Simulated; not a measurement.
# Re9Ba3Tm3, r2SCAN: a self-consistent calculation at fixed positions

Program: an electronic-structure code (development build), plane waves with its own PAW datasets. The cell is a known structure type with other elements put in, at an estimated volume. It was generated, and needn't be a real material.

## Input

Lengths are in Å, energies in eV and positions fractional. Keys for the starting density, mixing and convergence are left out.

```yaml
crystal:
  lattice:
    - [6.76309, 0.0, 0.0]
    - [0.0, 6.76309, 0.0]
    - [0.0, 0.0, 6.76309]
  atoms:
    - { symbol: Re, position: [0.5, 0.5, 0.5] }
    - { symbol: Re, position: [0.2113, 0.2113, 0.2113] }
    - { symbol: Re, position: [0.7887, 0.2113, 0.2113] }
    - { symbol: Re, position: [0.7887, 0.7887, 0.2113] }
    - { symbol: Re, position: [0.2113, 0.7887, 0.2113] }
    - { symbol: Re, position: [0.2113, 0.7887, 0.7887] }
    - { symbol: Re, position: [0.7887, 0.7887, 0.7887] }
    - { symbol: Re, position: [0.7887, 0.2113, 0.7887] }
    - { symbol: Re, position: [0.2113, 0.2113, 0.7887] }
    - { symbol: Ba, position: [0.5, 0.0, 0.0] }
    - { symbol: Ba, position: [0.0, 0.5, 0.0] }
    - { symbol: Ba, position: [0.0, 0.0, 0.5] }
    - { symbol: Tm, position: [0.0, 0.5, 0.5] }
    - { symbol: Tm, position: [0.5, 0.0, 0.5] }
    - { symbol: Tm, position: [0.5, 0.5, 0.0] }
kpoints:
  mp_grid: { grid: [3, 3, 3], shift: [0.0, 0.0, 0.0] }
magnetization:
  spin_polarized: false
scf:
  occupations: { method: fermi_dirac }
  lower_state_search: standard
hamiltonian:
  pseudopotentials: { kind: paw }
  xc: r2scan
basis:
  ecutwfc: 500
```

## Result

- Free energy: -154560.3240 eV per cell, -10304.0216 eV per atom (its zero depends on the PAW datasets)
- Energy extrapolated to zero smearing: -154559.6946 eV per cell
- Valence electrons: 234
- k-points at the start of the run: 14 (the crystal's symmetry wasn't imposed)
- Spin: not polarised

Electrons near each atom are the smooth valence density's integral over a sphere (radii in Å: Re 1.40, Ba 1.40, Tm 1.40). The spheres may overlap, only waves up to 11 Å⁻¹ are summed, and the values aren't ionic charges.

| Atom | Electrons |
|---|---|
| Re 1 | 12.98 |
| Re 2 | 13.65 |
| Re 3 | 13.65 |
| Re 4 | 13.65 |
| Re 5 | 13.65 |
| Re 6 | 13.65 |
| Re 7 | 13.65 |
| Re 8 | 13.65 |
| Re 9 | 13.65 |
| Ba 10 | 8.00 |
| Ba 11 | 8.00 |
| Ba 12 | 8.00 |
| Tm 13 | 21.00 |
| Tm 14 | 21.00 |
| Tm 15 | 21.00 |

Long-wave Fourier components of the smooth valence density, as its integral over the cell times exp(-iG·r), in electrons:

| h k l | d, Å | Re | Im |
|---|---|---|---|
| 0 0 1 | 6.763 | -0.80 | 0.00 |
| 0 1 0 | 6.763 | -0.80 | 0.00 |
| 1 0 0 | 6.763 | -0.80 | 0.00 |
| 0 1 1 | 4.782 | -8.46 | 0.00 |
| 0 1 -1 | 4.782 | -8.46 | 0.00 |
| 1 0 1 | 4.782 | -8.46 | 0.00 |
| 1 0 -1 | 4.782 | -8.46 | 0.00 |
| 1 1 0 | 4.782 | -8.46 | 0.00 |
| 1 -1 0 | 4.782 | -8.46 | 0.00 |
| 1 1 1 | 3.905 | 29.3 | 0.00 |
| 1 1 -1 | 3.905 | 29.3 | 0.00 |
| 1 -1 1 | 3.905 | 29.3 | 0.00 |
| 1 -1 -1 | 3.905 | 29.3 | 0.00 |
| 0 0 2 | 3.381 | 6.62 | 0.00 |

This state isn't known to be the ground state.
